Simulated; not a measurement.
# Ga4Cl4Te4, r2SCAN with spin-orbit coupling: a self-consistent calculation at fixed positions

Program: an electronic-structure code (development build), plane waves with its own PAW datasets. The cell matches entry 7221395 of the Crystallography Open Database, at 0.990 times its volume per atom.

## Input

Lengths are in Å, energies in eV and positions fractional. Keys for the starting density, mixing and convergence are left out.

```yaml
crystal:
  lattice:
    - [5.832022, 0.0, 0.0]
    - [0.0, 14.416614, 0.0]
    - [0.0, 0.0, 4.068064]
  atoms:
    - { symbol: Ga, position: [0.0208, 0.3135, 0.0] }
    - { symbol: Ga, position: [0.9792, 0.6865, 0.0] }
    - { symbol: Ga, position: [0.5208, 0.1865, 0.5] }
    - { symbol: Ga, position: [0.4792, 0.8135, 0.5] }
    - { symbol: Cl, position: [0.2636, 0.428, 0.0] }
    - { symbol: Cl, position: [0.7364, 0.572, 0.0] }
    - { symbol: Cl, position: [0.7636, 0.072, 0.5] }
    - { symbol: Cl, position: [0.2364, 0.928, 0.5] }
    - { symbol: Te, position: [0.245, 0.1563, 0.0] }
    - { symbol: Te, position: [0.755, 0.8437, 0.0] }
    - { symbol: Te, position: [0.745, 0.3437, 0.5] }
    - { symbol: Te, position: [0.255, 0.6563, 0.5] }
kpoints:
  mp_grid: { grid: [3, 2, 5], shift: [0.5, 0.0, 0.0] }
magnetization:
  noncollinear: true
  spin_orbit: true
scf:
  occupations: { method: fermi_dirac, width: 0.1276 }
hamiltonian:
  pseudopotentials: { kind: paw_fr }
  xc: r2scan
basis:
  ecutwfc: 500
```

## Result

- Free energy: -47427.8021 eV per cell, -3952.3168 eV per atom (its zero depends on the PAW datasets)
- Energy extrapolated to zero smearing: -47427.8021 eV per cell
- Valence electrons: 144
- k-points at the start of the run: 12
- Spin: spinor wavefunctions, with every site's spin moment under 0.01 μB

Electrons near each atom are the smooth valence density's integral over a sphere (radii in Å: Ga 1.40, Cl 1.28, Te 1.40). The spheres may overlap, only waves up to 11 Å⁻¹ are summed, and the values aren't ionic charges.

| Atom | Electrons |
|---|---|
| Ga 1 | 12.15 |
| Ga 2 | 12.15 |
| Ga 3 | 12.15 |
| Ga 4 | 12.15 |
| Cl 5 | 6.25 |
| Cl 6 | 6.25 |
| Cl 7 | 6.25 |
| Cl 8 | 6.25 |
| Te 9 | 14.18 |
| Te 10 | 14.18 |
| Te 11 | 14.18 |
| Te 12 | 14.18 |

Long-wave Fourier components of the smooth valence density, as its integral over the cell times exp(-iG·r), in electrons:

| h k l | d, Å | Re | Im |
|---|---|---|---|
| 0 2 0 | 7.208 | -39.7 | 0.00 |
| 1 1 0 | 5.406 | -14.7 | 0.00 |
| 1 -1 0 | 5.406 | -14.7 | 0.00 |
| 1 2 0 | 4.534 | -25.0 | 0.00 |
| 1 -2 0 | 4.534 | 25.0 | 0.00 |
| 0 1 1 | 3.915 | -7.29 | 0.00 |
| 0 1 -1 | 3.915 | -7.29 | 0.00 |
| 1 3 0 | 3.709 | 35.7 | 0.00 |
| 1 -3 0 | 3.709 | 35.7 | 0.00 |
| 0 4 0 | 3.604 | -35.4 | 0.00 |
| 1 0 1 | 3.337 | 37.8 | 0.00 |
| 1 0 -1 | 3.337 | 37.8 | 0.00 |
| 1 1 1 | 3.251 | -44.8 | 0.00 |
| 1 1 -1 | 3.251 | -44.8 | 0.00 |

This state isn't known to be the ground state.
